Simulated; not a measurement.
# Zr6P2S8, PBE: a self-consistent calculation at fixed positions

Program: an electronic-structure code (development build), plane waves with its own PAW datasets. The cell is a known structure type with other elements put in, then strained and with its atoms displaced. It was generated, and needn't be a real material.

## Input

Lengths are in Å, energies in eV and positions fractional. Keys for the starting density, mixing and convergence are left out.

```yaml
crystal:
  lattice:
    - [6.512615, -0.030128, 0.002061]
    - [-0.030128, 6.612935, -0.022548]
    - [0.002098, -0.022952, 6.935815]
  atoms:
    - { symbol: Zr, position: [0.981068, 0.502633, 0.480515] }
    - { symbol: Zr, position: [0.47632, 0.009946, 0.552128] }
    - { symbol: Zr, position: [0.519384, 0.988911, 0.046455] }
    - { symbol: Zr, position: [0.969221, 0.480514, 0.959206] }
    - { symbol: Zr, position: [0.018694, 0.043228, 0.011223] }
    - { symbol: Zr, position: [0.486125, 0.496263, 0.478619] }
    - { symbol: P, position: [0.983787, 0.992504, 0.478986] }
    - { symbol: P, position: [0.504655, 0.50206, 0.010171] }
    - { symbol: S, position: [0.313973, 0.269334, 0.192343] }
    - { symbol: S, position: [0.331415, 0.638539, 0.852453] }
    - { symbol: S, position: [0.67756, 0.668481, 0.150663] }
    - { symbol: S, position: [0.622421, 0.343505, 0.790581] }
    - { symbol: S, position: [0.774205, 0.167669, 0.330156] }
    - { symbol: S, position: [0.852232, 0.843265, 0.644545] }
    - { symbol: S, position: [0.192456, 0.862188, 0.358199] }
    - { symbol: S, position: [0.132547, 0.173728, 0.662203] }
kpoints:
  mp_grid: { grid: [3, 3, 3], shift: [0.0, 0.0, 0.5] }
magnetization:
  spin_polarized: false
scf:
  occupations: { method: fermi_dirac, width: 0.0269 }
  lower_state_search: "off"
hamiltonian:
  pseudopotentials: { kind: paw }
  xc: pbe
basis:
  ecutwfc: 420
```

## Result

- Free energy: -33829.4862 eV per cell, -2114.3429 eV per atom (its zero depends on the PAW datasets)
- Energy extrapolated to zero smearing: -33829.4693 eV per cell
- Valence electrons: 130
- k-points at the start of the run: 14
- Spin: not polarised

Electrons near each atom are the smooth valence density's integral over a sphere (radii in Å: Zr 1.40, P 1.39, S 1.32). The spheres may overlap, only waves up to 11 Å⁻¹ are summed, and the values aren't ionic charges.

| Atom | Electrons |
|---|---|
| Zr 1 | 10.00 |
| Zr 2 | 10.13 |
| Zr 3 | 10.12 |
| Zr 4 | 10.06 |
| Zr 5 | 10.04 |
| Zr 6 | 10.04 |
| P 7 | 6.90 |
| P 8 | 6.39 |
| S 9 | 5.49 |
| S 10 | 5.83 |
| S 11 | 5.92 |
| S 12 | 5.70 |
| S 13 | 5.59 |
| S 14 | 5.99 |
| S 15 | 5.93 |
| S 16 | 5.73 |

Long-wave Fourier components of the smooth valence density, as its integral over the cell times exp(-iG·r), in electrons:

| h k l | d, Å | Re | Im |
|---|---|---|---|
| 0 0 1 | 6.936 | -2.37 | -1.17 |
| 0 1 0 | 6.613 | 1.43 | -5.58 |
| 1 0 0 | 6.512 | -1.45 | 0.87 |
| 0 1 -1 | 4.802 | 1.93 | 2.24 |
| 0 1 1 | 4.770 | 2.08 | -4.47 |
| 1 0 1 | 4.749 | 2.76 | 4.11 |
| 1 0 -1 | 4.746 | 1.97 | -0.68 |
| 1 -1 0 | 4.661 | -1.56 | -1.83 |
| 1 1 0 | 4.619 | -3.90 | -5.42 |
| 1 -1 1 | 3.878 | 0.45 | 3.77 |
| 1 -1 -1 | 3.860 | 1.26 | 6.73 |
| 1 1 -1 | 3.852 | -0.82 | -5.55 |
| 1 1 1 | 3.837 | -2.48 | -5.34 |
| 0 0 2 | 3.468 | 30.4 | -2.51 |

This state isn't known to be the ground state.
